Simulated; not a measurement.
# Tl4Br4, RPBE: a self-consistent calculation at fixed positions

Program: an electronic-structure code (development build), plane waves with its own PAW datasets. The cell is a slab in vacuum. It was generated, and needn't be a real material.

## Input

Lengths are in Å, energies in eV and positions fractional. Keys for the starting density, mixing and convergence are left out.

```yaml
crystal:
  lattice:
    - [3.871125, 0.0, 0.0]
    - [0.011686, 4.017791, 0.0]
    - [0.0, 0.0, 24.52786]
  atoms:
    - { symbol: Tl, position: [0.932164, 0.058778, 0.125593] }
    - { symbol: Tl, position: [0.890101, 0.106371, 0.270933] }
    - { symbol: Tl, position: [0.841602, 0.214432, 0.434289] }
    - { symbol: Tl, position: [0.733157, 0.260475, 0.588874] }
    - { symbol: Br, position: [0.406481, 0.515427, 0.037664] }
    - { symbol: Br, position: [0.339789, 0.589143, 0.193364] }
    - { symbol: Br, position: [0.335358, 0.706112, 0.361152] }
    - { symbol: Br, position: [0.263716, 0.769901, 0.504345] }
kpoints:
  mp_grid: { grid: [5, 5, 1], shift: [0.5, 0.5, 0.0] }
magnetization:
  spin_polarized: false
scf:
  occupations: { method: fermi_dirac }
  lower_state_search: "off"
hamiltonian:
  pseudopotentials: { kind: paw }
  xc: rpbe
basis:
  ecutwfc: 420
```

## Result

- Free energy: -56998.9693 eV per cell, -7124.8712 eV per atom (its zero depends on the PAW datasets)
- Energy extrapolated to zero smearing: -56998.9071 eV per cell
- Valence electrons: 80
- k-points at the start of the run: 13
- Spin: not polarised

Electrons near each atom are the smooth valence density's integral over a sphere (radii in Å: Tl 1.40, Br 1.40). The spheres may overlap, only waves up to 11 Å⁻¹ are summed, and the values aren't ionic charges.

| Atom | Electrons |
|---|---|
| Tl 1 | 11.16 |
| Tl 2 | 11.14 |
| Tl 3 | 11.18 |
| Tl 4 | 11.12 |
| Br 5 | 5.92 |
| Br 6 | 6.09 |
| Br 7 | 6.07 |
| Br 8 | 6.07 |

Long-wave Fourier components of the smooth valence density, as its integral over the cell times exp(-iG·r), in electrons:

| h k l | d, Å | Re | Im |
|---|---|---|---|
| 0 0 1 | 24.528 | -17.4 | -33.4 |
| 0 0 2 | 12.264 | 8.32 | -12.3 |
| 0 0 3 | 8.176 | -7.99 | -0.48 |
| 0 0 4 | 6.132 | -4.49 | -4.60 |
| 0 0 5 | 4.906 | 4.78 | -4.12 |
| 0 0 6 | 4.088 | -12.4 | 10.1 |
| 0 1 0 | 4.018 | 7.94 | -14.9 |
| 0 1 1 | 3.965 | -2.74 | -0.39 |
| 0 1 -1 | 3.965 | -0.44 | 16.4 |
| 1 0 0 | 3.871 | 10.1 | 11.2 |
| 1 0 1 | 3.824 | -1.33 | -18.9 |
| 1 0 -1 | 3.824 | -1.18 | 0.92 |
| 0 1 2 | 3.818 | -11.1 | -3.49 |
| 0 1 -2 | 3.818 | -0.42 | -0.84 |

This state isn't known to be the ground state.
